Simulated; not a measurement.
# Ce2Ru4, PBE: a self-consistent calculation at fixed positions

Program: an electronic-structure code (development build), plane waves with its own PAW datasets. The cell matches entry 1541239 of the Crystallography Open Database, at 1.016 times its volume per atom.

## Input

Lengths are in Å, energies in eV and positions fractional. Keys for the starting density, mixing and convergence are left out.

```yaml
crystal:
  lattice:
    - [0.0, 3.82105311, 3.82105311]
    - [3.82105311, 0.0, 3.82105311]
    - [3.82105311, 3.82105311, 0.0]
  atoms:
    - { symbol: Ce, position: [0.0, 0.0, 0.0], spin: 1.0 }
    - { symbol: Ce, position: [0.25, 0.25, 0.25], spin: -1.0 }
    - { symbol: Ru, position: [0.625, 0.625, 0.625], spin: 2.0 }
    - { symbol: Ru, position: [0.125, 0.625, 0.625], spin: -2.0 }
    - { symbol: Ru, position: [0.625, 0.625, 0.125], spin: 2.0 }
    - { symbol: Ru, position: [0.625, 0.125, 0.625], spin: -2.0 }
kpoints:
  mp_grid: { grid: [4, 4, 4], shift: [0.0, 0.0, 0.0] }
magnetization:
  spin_polarized: true
scf:
  occupations: { method: fermi_dirac, width: 0.0593 }
hamiltonian:
  pseudopotentials: { kind: paw }
  xc: pbe
basis:
  ecutwfc: 420
```

## Result

- Free energy: -36667.4367 eV per cell, -6111.2394 eV per atom (its zero depends on the PAW datasets)
- Energy extrapolated to zero smearing: -36667.3824 eV per cell
- Valence electrons: 88
- k-points at the start of the run: 18
- Spin: collinear, with every site's spin moment under 0.01 μB

Electrons near each atom are the smooth valence density's integral over a sphere (radii in Å: Ce 1.40, Ru 1.40). The spheres may overlap, only waves up to 11 Å⁻¹ are summed, and the values aren't ionic charges.

| Atom | Electrons |
|---|---|
| Ce 1 | 9.45 |
| Ce 2 | 9.45 |
| Ru 3 | 15.20 |
| Ru 4 | 15.20 |
| Ru 5 | 15.20 |
| Ru 6 | 15.20 |

Long-wave Fourier components of the smooth valence density, as its integral over the cell times exp(-iG·r), in electrons:

| h k l | d, Å | Re | Im |
|---|---|---|---|
| 0 0 1 | 4.412 | -10.3 | 10.3 |
| 0 1 0 | 4.412 | -10.3 | 10.3 |
| 1 0 0 | 4.412 | -10.3 | 10.3 |
| 1 1 1 | 4.412 | -10.3 | -10.3 |
| 0 1 -1 | 2.702 | 7.31 | 0.00 |
| 1 0 -1 | 2.702 | 7.31 | 0.00 |
| 1 1 2 | 2.702 | 7.31 | 0.00 |
| 1 2 1 | 2.702 | 7.31 | 0.00 |
| 1 -1 0 | 2.702 | 7.31 | 0.00 |
| 2 1 1 | 2.702 | 7.31 | 0.00 |
| 0 1 2 | 2.304 | 12.6 | 12.6 |
| 0 2 1 | 2.304 | 12.6 | 12.6 |
| 1 0 2 | 2.304 | 12.6 | 12.6 |
| 1 1 -1 | 2.304 | 12.6 | -12.6 |

This state isn't known to be the ground state. An open f shell has many self-consistent states, and a run often ends in a higher one.
